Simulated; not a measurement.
# Sb6Se4, RPBE: a self-consistent calculation at fixed positions

Program: an electronic-structure code (development build), plane waves with its own PAW datasets. The cell is a known structure type with other elements put in, then strained and with its atoms displaced. It was generated, and needn't be a real material.

## Input

Lengths are in Å, energies in eV and positions fractional. Keys for the starting density, mixing and convergence are left out.

```yaml
crystal:
  lattice:
    - [-0.01288, 3.888036, -0.054125]
    - [5.496056, -1.961504, 0.001532]
    - [-0.000948, 2.098613, -11.836076]
  atoms:
    - { symbol: Sb, position: [0.951765, 0.717803, 0.829874] }
    - { symbol: Sb, position: [0.03217, 0.262475, 0.171645] }
    - { symbol: Sb, position: [0.838798, 0.240581, 0.628886] }
    - { symbol: Sb, position: [0.119619, 0.701997, 0.400721] }
    - { symbol: Sb, position: [0.344149, 0.724304, 0.977298] }
    - { symbol: Sb, position: [0.646504, 0.190239, 0.016489] }
    - { symbol: Se, position: [0.20048, 0.197962, 0.762375] }
    - { symbol: Se, position: [0.768629, 0.777598, 0.251595] }
    - { symbol: Se, position: [0.634374, 0.774949, 0.591061] }
    - { symbol: Se, position: [0.412966, 0.21483, 0.400909] }
kpoints:
  mp_grid: { grid: [5, 4, 2], shift: [0.0, 0.5, 0.5] }
magnetization:
  spin_polarized: false
scf:
  occupations: { method: methfessel_paxton, width: 0.0655 }
  lower_state_search: "off"
hamiltonian:
  pseudopotentials: { kind: paw }
  xc: rpbe
basis:
  ecutwfc: 420
```

## Result

- Free energy: -60856.9974 eV per cell, -6085.6997 eV per atom (its zero depends on the PAW datasets)
- Energy extrapolated to zero smearing: -60856.9977 eV per cell
- Valence electrons: 154
- k-points at the start of the run: 20
- Spin: not polarised

Electrons near each atom are the smooth valence density's integral over a sphere (radii in Å: Sb 1.40, Se 1.40). The spheres may overlap, only waves up to 11 Å⁻¹ are summed, and the values aren't ionic charges.

| Atom | Electrons |
|---|---|
| Sb 1 | 13.20 |
| Sb 2 | 13.10 |
| Sb 3 | 13.11 |
| Sb 4 | 12.95 |
| Sb 5 | 13.37 |
| Sb 6 | 13.32 |
| Se 7 | 15.19 |
| Se 8 | 15.02 |
| Se 9 | 15.01 |
| Se 10 | 14.89 |

Long-wave Fourier components of the smooth valence density, as its integral over the cell times exp(-iG·r), in electrons:

| h k l | d, Å | Re | Im |
|---|---|---|---|
| 0 0 1 | 11.806 | -4.03 | 1.76 |
| 0 0 2 | 5.903 | -3.58 | 3.48 |
| 0 1 0 | 5.489 | 8.32 | 0.62 |
| 0 1 1 | 4.988 | 2.07 | -0.12 |
| 0 1 -1 | 4.968 | -3.48 | -4.00 |
| 0 1 2 | 4.030 | -20.1 | 0.39 |
| 0 1 -2 | 4.009 | 16.8 | 9.49 |
| 0 0 3 | 3.935 | 12.9 | -0.95 |
| 1 -1 1 | 3.641 | -13.6 | 6.25 |
| 1 0 1 | 3.628 | 5.56 | -0.52 |
| 1 -1 0 | 3.615 | 3.74 | 3.40 |
| 1 0 0 | 3.599 | 7.19 | 5.55 |
| 1 -1 2 | 3.358 | 4.01 | 0.14 |
| 1 0 2 | 3.351 | -1.13 | -2.75 |

This state isn't known to be the ground state.
